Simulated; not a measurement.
# CeBi2Mg2, PBE +U with spin-orbit coupling: a self-consistent calculation at fixed positions

Program: an electronic-structure code (development build), plane waves with its own PAW datasets. The cell is a known structure type with other elements put in, then strained and with its atoms displaced. It was generated, and needn't be a real material.

## Input

Lengths are in Å, energies in eV and positions fractional. Keys for the starting density, mixing and convergence are left out.

```yaml
crystal:
  lattice:
    - [2.547332, 4.202875, -0.066051]
    - [-2.262536, 4.038447, 0.056759]
    - [-0.19868, -0.008679, 8.110173]
  atoms:
    - { symbol: Ce, position: [0.899101, 0.101231, 0.039646], spin: 1, spin_axis: [-0.02449, -0.00107, 0.9997] }
    - { symbol: Bi, position: [0.659783, 0.706258, 0.275229] }
    - { symbol: Bi, position: [0.308203, 0.313078, 0.789155] }
    - { symbol: Mg, position: [0.640527, 0.69721, 0.60622] }
    - { symbol: Mg, position: [0.403625, 0.28716, 0.346579] }
kpoints:
  mp_grid: { grid: [4, 5, 3], shift: [0.0, 0.5, 0.0] }
magnetization:
  noncollinear: true
  spin_orbit: true
scf:
  occupations: { method: fermi_dirac }
hamiltonian:
  pseudopotentials: { kind: paw_fr }
  xc: pbe
  hubbard:
    projectors: all-electron-ortho-atomic
    sites: [{ species: Ce, l: f, u: 3.11, j: 0.52 }]
basis:
  ecutwfc: 420
```

## Result

- Free energy: -35306.4390 eV per cell, -7061.2878 eV per atom (its zero depends on the PAW datasets)
- Energy extrapolated to zero smearing: -35306.3868 eV per cell
- Valence electrons: 62
- k-points at the start of the run: 60
- Spin: spinor wavefunctions
- Total spin moment of the cell: about (0.0, -0.1, 0.1) μB

Electrons near each atom are the smooth valence density's integral over a sphere (radii in Å: Ce 1.40, Bi 1.40, Mg 1.40). The spheres may overlap, only waves up to 11 Å⁻¹ are summed, and the values aren't ionic charges. The spin moments are the program's own, under a smooth weight round each atom that overlaps its neighbours', so an atom can show some of a neighbour's spin and they needn't add up to the total.

| Atom | Electrons | Spin moment (x, y, z), μB |
|---|---|---|
| Ce 1 | 9.29 | 0.00, -0.03, 0.04 |
| Bi 2 | 13.21 | 0.00, 0.00, 0.00 |
| Bi 3 | 12.98 | 0.00, 0.00, 0.00 |
| Mg 4 | 8.84 | 0.00, 0.00, 0.00 |
| Mg 5 | 9.05 | 0.00, 0.00, 0.00 |

Eigenvalues of the Hubbard occupation matrices (spin and orbital together):

- Ce 1 4f: 0.00 0.00 0.00 0.01 0.01 0.01 0.01 0.01 0.01 0.01 0.02 0.03 0.05 0.99

Long-wave Fourier components of the smooth valence density, as its integral over the cell times exp(-iG·r), in electrons:

| h k l | d, Å | Re | Im |
|---|---|---|---|
| 0 0 1 | 8.102 | -1.51 | -4.62 |
| 1 0 0 | 4.273 | -15.7 | 4.87 |
| 1 1 0 | 4.113 | -14.8 | 0.07 |
| 0 0 2 | 4.051 | -14.0 | 4.59 |
| 0 1 0 | 4.026 | -5.74 | -3.86 |
| 1 0 -1 | 3.851 | 1.49 | -4.90 |
| 1 0 1 | 3.713 | 22.7 | 0.62 |
| 1 1 1 | 3.668 | 6.29 | 1.73 |
| 1 1 -1 | 3.667 | 13.5 | 5.93 |
| 0 1 1 | 3.667 | 13.4 | -10.9 |
| 0 1 -1 | 3.546 | 0.99 | -6.11 |
| 1 0 -2 | 3.007 | -0.92 | 10.8 |
| 0 1 2 | 2.918 | 20.2 | -2.11 |
| 1 1 2 | 2.887 | 0.99 | -7.95 |

This state isn't known to be the ground state. An open f shell has many self-consistent states, and a run often ends in a higher one.
